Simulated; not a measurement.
# SiF6N2, PBE: a self-consistent calculation at fixed positions

Program: an electronic-structure code (development build), plane waves with its own PAW datasets. The cell is strained, with displaced atoms. It was generated, and needn't be a real material.

## Input

Lengths are in Å, energies in eV and positions fractional. Keys for the starting density, mixing and convergence are left out.

```yaml
crystal:
  lattice:
    - [5.763815, 0.107738, 0.095155]
    - [-2.788604, 5.00144, -0.195946]
    - [0.0788, -0.141875, 4.756492]
  atoms:
    - { symbol: Si, position: [0.996049, 0.995141, 0.006052] }
    - { symbol: F, position: [0.138541, 0.863758, 0.208178] }
    - { symbol: F, position: [0.141719, 0.275933, 0.201488] }
    - { symbol: F, position: [0.731819, 0.865261, 0.200393] }
    - { symbol: F, position: [0.871415, 0.140792, 0.798446] }
    - { symbol: F, position: [0.278157, 0.142087, 0.800511] }
    - { symbol: F, position: [0.866718, 0.729378, 0.802933] }
    - { symbol: "N", position: [0.330861, 0.657585, 0.251264] }
    - { symbol: "N", position: [0.66563, 0.330371, 0.751666] }
kpoints:
  mp_grid: { grid: [4, 4, 4], shift: [0.5, 0.0, 0.0] }
magnetization:
  spin_polarized: false
scf:
  occupations: { method: fermi_dirac }
  lower_state_search: "off"
hamiltonian:
  pseudopotentials: { kind: paw }
  xc: pbe
basis:
  ecutwfc: 420
```

## Result

- Free energy: -6240.7768 eV per cell, -693.4196 eV per atom (its zero depends on the PAW datasets)
- Energy extrapolated to zero smearing: -6240.6334 eV per cell
- Valence electrons: 56
- k-points at the start of the run: 32
- Spin: not polarised

Electrons near each atom are the smooth valence density's integral over a sphere (radii in Å: Si 1.40, F 0.96, N 1.02). The spheres may overlap, only waves up to 11 Å⁻¹ are summed, and the values aren't ionic charges.

| Atom | Electrons |
|---|---|
| Si 1 | 8.44 |
| F 2 | 6.71 |
| F 3 | 6.74 |
| F 4 | 6.77 |
| F 5 | 6.71 |
| F 6 | 6.69 |
| F 7 | 6.78 |
| N 8 | 3.94 |
| N 9 | 3.94 |

Long-wave Fourier components of the smooth valence density, as its integral over the cell times exp(-iG·r), in electrons:

| h k l | d, Å | Re | Im |
|---|---|---|---|
| 1 0 0 | 5.087 | 13.2 | -0.40 |
| 0 1 0 | 5.046 | 12.6 | -0.34 |
| 1 -1 0 | 4.920 | 13.3 | -0.04 |
| 0 0 1 | 4.748 | 13.4 | -0.21 |
| 0 1 -1 | 3.567 | -6.72 | -0.09 |
| 1 -1 1 | 3.522 | 17.0 | -0.20 |
| 1 0 1 | 3.472 | -6.27 | 0.21 |
| 1 0 -1 | 3.470 | 16.6 | 0.29 |
| 0 1 1 | 3.359 | 16.4 | -0.14 |
| 1 -1 -1 | 3.320 | -5.69 | 0.18 |
| 1 1 0 | 2.955 | -0.58 | 0.78 |
| 2 -1 0 | 2.879 | -0.30 | 0.33 |
| 1 -2 0 | 2.857 | -0.55 | -0.31 |
| 1 1 -1 | 2.549 | -2.33 | 0.31 |

This state isn't known to be the ground state.
